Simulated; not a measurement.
# Fe4Sb3K, a composed functional: a self-consistent calculation at fixed positions

Program: an electronic-structure code (development build), plane waves with its own PAW datasets. The cell is a known structure type with other elements put in, at an estimated volume. It was generated, and needn't be a real material.

## Input

Lengths are in Å, energies in eV and positions fractional. Keys for the starting density, mixing and convergence are left out.

```yaml
crystal:
  lattice:
    - [2.089801, 3.619636, 0.0]
    - [-2.089801, 3.619636, 0.0]
    - [0.0, -2.413091, 11.188853]
  atoms:
    - { symbol: Fe, position: [0.08918, 0.08918, 0.26754] }
    - { symbol: Fe, position: [0.91082, 0.91082, 0.73246] }
    - { symbol: Fe, position: [0.30141, 0.30141, 0.90423] }
    - { symbol: Fe, position: [0.69859, 0.69859, 0.09577] }
    - { symbol: Sb, position: [0.22775, 0.22775, 0.68325] }
    - { symbol: Sb, position: [0.77225, 0.77225, 0.31675] }
    - { symbol: Sb, position: [0.0, 0.0, 0.0] }
    - { symbol: K, position: [0.5, 0.5, 0.5] }
kpoints:
  mp_grid: { grid: [5, 5, 2], shift: [0.5, 0.5, 0.5] }
magnetization:
  spin_polarized: false
scf:
  occupations: { method: cold, width: 0.0736 }
  lower_state_search: "off"
hamiltonian:
  pseudopotentials: { kind: paw }
  xc: { exchange: { rpw86: 0.23, pbe: 0.77 }, correlation: lda }
basis:
  ecutwfc: 420
```

## Result

- Free energy: -39276.6182 eV per cell, -4909.5773 eV per atom (its zero depends on the PAW datasets)
- Energy extrapolated to zero smearing: -39276.6247 eV per cell
- Valence electrons: 118
- k-points at the start of the run: 15
- Spin: not polarised

Electrons near each atom are the smooth valence density's integral over a sphere (radii in Å: Fe 1.40, Sb 1.40, K 1.40). The spheres may overlap, only waves up to 11 Å⁻¹ are summed, and the values aren't ionic charges.

| Atom | Electrons |
|---|---|
| Fe 1 | 15.69 |
| Fe 2 | 15.69 |
| Fe 3 | 15.58 |
| Fe 4 | 15.58 |
| Sb 5 | 13.49 |
| Sb 6 | 13.49 |
| Sb 7 | 13.30 |
| K 8 | 7.98 |

Long-wave Fourier components of the smooth valence density, as its integral over the cell times exp(-iG·r), in electrons:

| h k l | d, Å | Re | Im |
|---|---|---|---|
| 0 0 1 | 11.189 | 16.4 | 0.00 |
| 0 0 2 | 5.594 | -14.7 | 0.00 |
| 0 0 3 | 3.730 | 26.8 | 0.00 |
| 0 1 0 | 3.599 | 20.5 | 0.00 |
| 1 0 0 | 3.599 | 20.5 | 0.00 |
| 1 1 -1 | 3.599 | 20.5 | 0.00 |
| 1 0 -1 | 3.538 | -12.7 | 0.00 |
| 0 1 -1 | 3.538 | -12.7 | 0.00 |
| 1 1 0 | 3.538 | -12.7 | 0.00 |
| 1 0 1 | 3.324 | 23.1 | 0.00 |
| 0 1 1 | 3.324 | 23.1 | 0.00 |
| 1 1 -2 | 3.324 | 23.1 | 0.00 |
| 1 0 -2 | 3.186 | -30.1 | 0.00 |
| 0 1 -2 | 3.186 | -30.1 | 0.00 |

This state isn't known to be the ground state.
